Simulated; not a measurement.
# Os2Th, r2SCAN: a self-consistent calculation at fixed positions

Program: an electronic-structure code (development build), plane waves with its own PAW datasets. The cell is a known structure type with other elements put in, then strained and with its atoms displaced. It was generated, and needn't be a real material.

## Input

Lengths are in Å, energies in eV and positions fractional. Keys for the starting density, mixing and convergence are left out.

```yaml
crystal:
  lattice:
    - [4.461668, -0.051037, 0.092457]
    - [-2.275033, 3.903149, -0.056688]
    - [0.087696, -0.011456, 4.277684]
  atoms:
    - { symbol: Os, position: [0.32905, 0.665843, 0.488306] }
    - { symbol: Os, position: [0.652911, 0.331635, 0.484468] }
    - { symbol: Th, position: [0.010416, 0.017132, 0.985756] }
kpoints:
  mp_grid: { grid: [5, 5, 4], shift: [0.5, 0.5, 0.0] }
magnetization:
  spin_polarized: false
scf:
  occupations: { method: fermi_dirac }
  lower_state_search: "off"
hamiltonian:
  pseudopotentials: { kind: paw }
  xc: r2scan
basis:
  ecutwfc: 500
```

## Result

- Free energy: -36039.5806 eV per cell, -12013.1935 eV per atom (its zero depends on the PAW datasets)
- Energy extrapolated to zero smearing: -36039.5225 eV per cell
- Valence electrons: 44
- k-points at the start of the run: 51
- Spin: not polarised

Electrons near each atom are the smooth valence density's integral over a sphere (radii in Å: Os 1.40, Th 1.40). The spheres may overlap, only waves up to 11 Å⁻¹ are summed, and the values aren't ionic charges.

| Atom | Electrons |
|---|---|
| Os 1 | 14.84 |
| Os 2 | 14.84 |
| Th 3 | 8.38 |

Long-wave Fourier components of the smooth valence density, as its integral over the cell times exp(-iG·r), in electrons:

| h k l | d, Å | Re | Im |
|---|---|---|---|
| 0 0 1 | 4.275 | -17.4 | -1.47 |
| 1 -1 0 | 3.903 | -4.96 | -0.28 |
| 0 1 0 | 3.877 | -5.49 | -0.73 |
| 1 0 0 | 3.827 | -6.10 | -1.06 |
| 1 -1 1 | 2.939 | 11.7 | 1.57 |
| 1 0 1 | 2.900 | 12.7 | 1.41 |
| 0 1 -1 | 2.878 | 12.1 | -1.35 |
| 0 1 1 | 2.865 | 11.7 | 0.72 |
| 1 -1 -1 | 2.829 | 11.5 | -0.46 |
| 1 0 -1 | 2.806 | 11.8 | -0.75 |
| 1 -2 0 | 2.258 | 14.3 | 0.77 |
| 2 -1 0 | 2.229 | 13.9 | 1.25 |
| 1 1 0 | 2.214 | 13.7 | 0.51 |
| 0 0 2 | 2.138 | 12.5 | 2.17 |

This state isn't known to be the ground state.
